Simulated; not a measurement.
# BiNaBa4O8, PBE: a self-consistent calculation at fixed positions

Program: an electronic-structure code (development build), plane waves with its own PAW datasets. The cell is a known structure type with other elements put in, at an estimated volume. It was generated, and needn't be a real material.

## Input

Lengths are in Å, energies in eV and positions fractional. Keys for the starting density, mixing and convergence are left out.

```yaml
crystal:
  lattice:
    - [0.0, 5.98349, 0.0]
    - [5.98349, 0.0, 0.0]
    - [2.991745, 2.991745, -7.753533]
  atoms:
    - { symbol: Bi, position: [0.0, 0.0, 0.0] }
    - { symbol: Na, position: [0.5, 0.5, 0.0] }
    - { symbol: Ba, position: [0.6178, 0.1178, 0.7644] }
    - { symbol: Ba, position: [0.1178, 0.6178, 0.7644] }
    - { symbol: Ba, position: [0.3822, 0.8822, 0.2356] }
    - { symbol: Ba, position: [0.8822, 0.3822, 0.2356] }
    - { symbol: O, position: [0.35, 0.35, 0.3] }
    - { symbol: O, position: [0.65, 0.65, 0.7] }
    - { symbol: O, position: [0.257, 0.257, 0.486] }
    - { symbol: O, position: [0.743, 0.743, 0.514] }
    - { symbol: O, position: [0.235, 0.235, 0.0] }
    - { symbol: O, position: [0.235, 0.765, 0.0] }
    - { symbol: O, position: [0.765, 0.765, 0.0] }
    - { symbol: O, position: [0.765, 0.235, 0.0] }
kpoints:
  mp_grid: { grid: [3, 3, 3], shift: [0.0, 0.0, 0.5] }
magnetization:
  spin_polarized: false
scf:
  occupations: { method: fermi_dirac }
  lower_state_search: "off"
hamiltonian:
  pseudopotentials: { kind: paw }
  xc: pbe
basis:
  ecutwfc: 420
```

## Result

- Free energy: -42220.6999 eV per cell, -3015.7643 eV per atom (its zero depends on the PAW datasets)
- Energy extrapolated to zero smearing: -42220.5934 eV per cell
- Valence electrons: 112
- k-points at the start of the run: 6
- Spin: not polarised

Electrons near each atom are the smooth valence density's integral over a sphere (radii in Å: Bi 1.40, Na 1.40, Ba 1.40, O 0.95). The spheres may overlap, only waves up to 11 Å⁻¹ are summed, and the values aren't ionic charges.

| Atom | Electrons |
|---|---|
| Bi 1 | 13.60 |
| Na 2 | 8.66 |
| Ba 3 | 7.36 |
| Ba 4 | 7.36 |
| Ba 5 | 7.36 |
| Ba 6 | 7.36 |
| O 7 | 5.67 |
| O 8 | 5.67 |
| O 9 | 5.59 |
| O 10 | 5.59 |
| O 11 | 5.71 |
| O 12 | 5.71 |
| O 13 | 5.71 |
| O 14 | 5.71 |

Long-wave Fourier components of the smooth valence density, as its integral over the cell times exp(-iG·r), in electrons:

| h k l | d, Å | Re | Im |
|---|---|---|---|
| 0 0 1 | 7.753 | 33.0 | 0.00 |
| 0 1 0 | 5.582 | -0.99 | 0.00 |
| 1 0 0 | 5.582 | -0.99 | 0.00 |
| 0 1 1 | 5.582 | -0.99 | 0.00 |
| 1 0 1 | 5.582 | -0.99 | 0.00 |
| 1 1 1 | 4.231 | 17.2 | 0.00 |
| 1 -1 0 | 4.231 | 17.2 | 0.00 |
| 0 1 -1 | 3.912 | 15.3 | 0.00 |
| 1 0 -1 | 3.912 | 15.3 | 0.00 |
| 0 1 2 | 3.912 | 15.3 | 0.00 |
| 1 0 2 | 3.912 | 15.3 | 0.00 |
| 0 0 2 | 3.877 | 19.8 | 0.00 |
| 1 1 0 | 3.714 | 2.11 | 0.00 |
| 1 -1 1 | 3.714 | 2.11 | 0.00 |

This state isn't known to be the ground state.
